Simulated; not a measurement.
# HoP, r2SCAN: a self-consistent calculation at fixed positions

Program: an electronic-structure code (development build), plane waves with its own PAW datasets. The cell matches entry 1537718 of the Crystallography Open Database, at 1.033 times its volume per atom.

## Input

Lengths are in Å, energies in eV and positions fractional. Keys for the starting density, mixing and convergence are left out.

```yaml
crystal:
  lattice:
    - [0.0, 2.840931, 2.840931]
    - [2.840931, 0.0, 2.840931]
    - [2.840931, 2.840931, 0.0]
  atoms:
    - { symbol: Ho, position: [0.0, 0.0, 0.0] }
    - { symbol: P, position: [0.5, 0.5, 0.5] }
kpoints:
  mp_grid: { grid: [6, 6, 6], shift: [0.0, 0.0, 0.0] }
magnetization:
  spin_polarized: false
scf:
  occupations: { method: cold, width: 0.0724 }
hamiltonian:
  pseudopotentials: { kind: paw }
  xc: r2scan
basis:
  ecutwfc: 500
```

## Result

- Free energy: -12090.0449 eV per cell, -6045.0224 eV per atom (its zero depends on the PAW datasets)
- Energy extrapolated to zero smearing: -12090.0323 eV per cell
- Valence electrons: 26
- k-points at the start of the run: 112 (the crystal's symmetry wasn't imposed)
- Spin: not polarised

Electrons near each atom are the smooth valence density's integral over a sphere (radii in Å: Ho 1.40, P 1.39). The spheres may overlap, only waves up to 11 Å⁻¹ are summed, and the values aren't ionic charges.

| Atom | Electrons |
|---|---|
| Ho 1 | 18.84 |
| P 2 | 4.61 |

Long-wave Fourier components of the smooth valence density, as its integral over the cell times exp(-iG·r), in electrons:

| h k l | d, Å | Re | Im |
|---|---|---|---|
| 0 0 1 | 3.280 | 12.1 | 0.00 |
| 0 1 0 | 3.280 | 12.1 | 0.00 |
| 1 0 0 | 3.280 | 12.1 | 0.00 |
| 1 1 1 | 3.280 | 12.1 | 0.00 |
| 0 1 1 | 2.841 | 14.6 | 0.00 |
| 1 0 1 | 2.841 | 14.6 | 0.00 |
| 1 1 0 | 2.841 | 14.6 | 0.00 |
| 0 1 -1 | 2.009 | 9.69 | 0.00 |
| 1 0 -1 | 2.009 | 9.69 | 0.00 |
| 1 1 2 | 2.009 | 9.68 | 0.00 |
| 1 2 1 | 2.009 | 9.68 | 0.00 |
| 1 -1 0 | 2.009 | 9.69 | 0.00 |
| 2 1 1 | 2.009 | 9.68 | 0.00 |
| 0 1 2 | 1.713 | 7.67 | 0.00 |

This state isn't known to be the ground state.
